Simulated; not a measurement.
# Ti2Se2, a composed functional: a self-consistent calculation at fixed positions

Program: an electronic-structure code (development build), plane waves with its own PAW datasets. The cell is strained, with displaced atoms. It was generated, and needn't be a real material.

## Input

Lengths are in Å, energies in eV and positions fractional. Keys for the starting density, mixing and convergence are left out.

```yaml
crystal:
  lattice:
    - [3.723403, -0.022246, -0.010039]
    - [-1.880967, 3.007072, -0.061909]
    - [-0.017547, -0.135082, 6.370215]
  atoms:
    - { symbol: Ti, position: [0.006852, 0.972953, 0.013348] }
    - { symbol: Ti, position: [0.011859, 0.985104, 0.520654] }
    - { symbol: Se, position: [0.309126, 0.671761, 0.246317] }
    - { symbol: Se, position: [0.638698, 0.270578, 0.744039] }
kpoints:
  mp_grid: { grid: [6, 6, 3], shift: [0.5, 0.0, 0.5] }
magnetization:
  spin_polarized: false
scf:
  occupations: { method: fermi_dirac }
  lower_state_search: "off"
hamiltonian:
  pseudopotentials: { kind: paw }
  xc: { exchange: r2scan, correlation: pbe }
basis:
  ecutwfc: 500
```

## Result

- Free energy: -15968.3086 eV per cell, -3992.0771 eV per atom (its zero depends on the PAW datasets)
- Energy extrapolated to zero smearing: -15968.2439 eV per cell
- Valence electrons: 56
- k-points at the start of the run: 54
- Spin: not polarised

Electrons near each atom are the smooth valence density's integral over a sphere (radii in Å: Ti 1.40, Se 1.40). The spheres may overlap, only waves up to 11 Å⁻¹ are summed, and the values aren't ionic charges.

| Atom | Electrons |
|---|---|
| Ti 1 | 10.94 |
| Ti 2 | 10.97 |
| Se 3 | 15.39 |
| Se 4 | 15.42 |

Long-wave Fourier components of the smooth valence density, as its integral over the cell times exp(-iG·r), in electrons:

| h k l | d, Å | Re | Im |
|---|---|---|---|
| 0 0 1 | 6.365 | -0.16 | 0.47 |
| 0 0 2 | 3.183 | -7.81 | -4.69 |
| 1 -1 0 | 3.180 | -0.05 | -2.66 |
| 1 0 0 | 3.144 | 3.78 | -2.79 |
| 0 1 0 | 2.994 | 7.88 | 0.71 |
| 1 -1 1 | 2.865 | 15.9 | 0.24 |
| 1 0 -1 | 2.851 | 18.1 | 2.33 |
| 1 -1 -1 | 2.824 | -15.6 | 0.08 |
| 1 0 1 | 2.788 | -17.3 | -2.92 |
| 0 1 -1 | 2.756 | -19.4 | -2.74 |
| 0 1 1 | 2.665 | 18.6 | 4.84 |
| 1 -1 2 | 2.270 | 21.7 | -3.92 |
| 1 0 -2 | 2.268 | 19.8 | 2.63 |
| 0 1 -2 | 2.230 | 15.8 | 4.41 |

This state isn't known to be the ground state.
